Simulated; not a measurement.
# Ga2N2, PBE: a self-consistent calculation at fixed positions

Program: an electronic-structure code (development build), plane waves with its own PAW datasets. The cell is strained, with displaced atoms. It was generated, and needn't be a real material.

## Input

Lengths are in Å, energies in eV and positions fractional. Keys for the starting density, mixing and convergence are left out.

```yaml
crystal:
  lattice:
    - [1.649582, 2.877804, -0.067498]
    - [-1.609308, 2.854552, 0.012223]
    - [-0.129509, -0.051844, 5.328983]
  atoms:
    - { symbol: Ga, position: [0.416077, 0.300002, 0.033635] }
    - { symbol: Ga, position: [0.675016, 0.691942, 0.479282] }
    - { symbol: "N", position: [0.359397, 0.291689, 0.373196] }
    - { symbol: "N", position: [0.688348, 0.667789, 0.881249] }
kpoints:
  mp_grid: { grid: [6, 6, 4], shift: [0.5, 0.5, 0.5] }
magnetization:
  spin_polarized: false
scf:
  occupations: { method: fermi_dirac }
  lower_state_search: "off"
hamiltonian:
  pseudopotentials: { kind: paw }
  xc: pbe
basis:
  ecutwfc: 420
```

## Result

- Free energy: -8334.7448 eV per cell, -2083.6862 eV per atom (its zero depends on the PAW datasets)
- Energy extrapolated to zero smearing: -8334.7447 eV per cell
- Valence electrons: 36
- k-points at the start of the run: 72
- Spin: not polarised

Electrons near each atom are the smooth valence density's integral over a sphere (radii in Å: Ga 1.40, N 1.02). The spheres may overlap, only waves up to 11 Å⁻¹ are summed, and the values aren't ionic charges.

| Atom | Electrons |
|---|---|
| Ga 1 | 12.76 |
| Ga 2 | 12.68 |
| N 3 | 5.10 |
| N 4 | 4.82 |

Long-wave Fourier components of the smooth valence density, as its integral over the cell times exp(-iG·r), in electrons:

| h k l | d, Å | Re | Im |
|---|---|---|---|
| 0 0 1 | 5.324 | 0.08 | -3.90 |
| 1 1 0 | 2.866 | -11.8 | 2.19 |
| 1 0 0 | 2.847 | -15.0 | 3.86 |
| 0 1 0 | 2.815 | -8.31 | -0.54 |
| 0 0 2 | 2.662 | 16.0 | 4.99 |
| 1 0 -1 | 2.567 | 0.72 | -10.3 |
| 1 1 -1 | 2.543 | -0.57 | 9.39 |
| 0 1 1 | 2.523 | -4.53 | -10.8 |
| 1 1 1 | 2.504 | 7.75 | 11.5 |
| 1 0 1 | 2.458 | -5.94 | -5.09 |
| 0 1 -1 | 2.455 | 4.20 | -11.7 |
| 1 0 -2 | 1.997 | -5.30 | 3.42 |
| 1 1 -2 | 1.969 | -9.87 | 3.99 |
| 0 1 2 | 1.966 | -8.49 | -0.75 |

This state isn't known to be the ground state.
